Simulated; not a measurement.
# LuBi2N4Br, PBE0: a self-consistent calculation at fixed positions

Program: an electronic-structure code (development build), plane waves with its own PAW datasets. The cell is a known structure type with other elements put in, then strained and with its atoms displaced. It was generated, and needn't be a real material.

## Input

Lengths are in Å, energies in eV and positions fractional. Keys for the starting density, mixing and convergence are left out.

```yaml
crystal:
  lattice:
    - [3.89872, 0.002941, -0.013755]
    - [0.002941, 3.894411, 0.000579]
    - [-0.03266, 0.001375, 9.288219]
  atoms:
    - { symbol: Lu, position: [0.997681, 0.932291, 0.988739] }
    - { symbol: Bi, position: [0.498626, 0.560319, 0.733765] }
    - { symbol: Bi, position: [0.540581, 0.505422, 0.284916] }
    - { symbol: "N", position: [0.497681, 0.940029, 0.857985] }
    - { symbol: "N", position: [0.937445, 0.518908, 0.859087] }
    - { symbol: "N", position: [0.466758, 0.040596, 0.156631] }
    - { symbol: "N", position: [0.007977, 0.492271, 0.138368] }
    - { symbol: Br, position: [0.992768, 0.016556, 0.49095] }
kpoints:
  mp_grid: { grid: [3, 3, 1], shift: [0, 0, 0] }
magnetization:
  spin_polarized: false
scf:
  occupations: { method: fermi_dirac, width: 0.018 }
hamiltonian:
  pseudopotentials: { kind: paw }
  xc: pbe0
total_charge: 1
basis:
  ecutwfc: 420
```

## Result

The hybrid ran on the mesh above. Its free energy and density were then corrected to a 5×5×2 mesh, by adding the change that a PBE run showed between the two meshes.

- Free energy: -43847.0684 eV per cell, -5480.8836 eV per atom (its zero depends on the PAW datasets)
- Valence electrons: 81
- k-points at the start of the run: 5
- Spin: not polarised

Electrons near each atom are the smooth valence density's integral over a sphere (radii in Å: Lu 1.40, Bi 1.40, N 1.02, Br 1.40). The spheres may overlap, only waves up to 11 Å⁻¹ are summed, and the values aren't ionic charges.

| Atom | Electrons |
|---|---|
| Lu 1 | 23.20 |
| Bi 2 | 13.07 |
| Bi 3 | 12.62 |
| N 4 | 4.90 |
| N 5 | 4.78 |
| N 6 | 4.53 |
| N 7 | 4.56 |
| Br 8 | 5.98 |

Long-wave Fourier components of the smooth valence density, as its integral over the cell times exp(-iG·r), in electrons:

| h k l | d, Å | Re | Im |
|---|---|---|---|
| 0 0 1 | 9.288 | 24.7 | 1.39 |
| 0 0 2 | 4.644 | 0.71 | 6.21 |
| 1 0 0 | 3.899 | 4.28 | 3.31 |
| 0 1 0 | 3.894 | 2.76 | 12.3 |
| 1 0 -1 | 3.604 | 17.8 | -0.61 |
| 0 1 1 | 3.592 | 9.74 | 9.45 |
| 0 1 -1 | 3.591 | 21.8 | 7.17 |
| 1 0 1 | 3.586 | 18.6 | 0.56 |
| 0 0 3 | 3.096 | 9.08 | 2.71 |
| 1 0 -2 | 2.996 | 38.1 | -1.89 |
| 0 1 2 | 2.985 | 28.5 | 4.60 |
| 0 1 -2 | 2.984 | 34.9 | 2.78 |
| 1 0 2 | 2.976 | 31.9 | -0.66 |
| 1 1 0 | 2.757 | 18.6 | 0.38 |

This state isn't known to be the ground state.
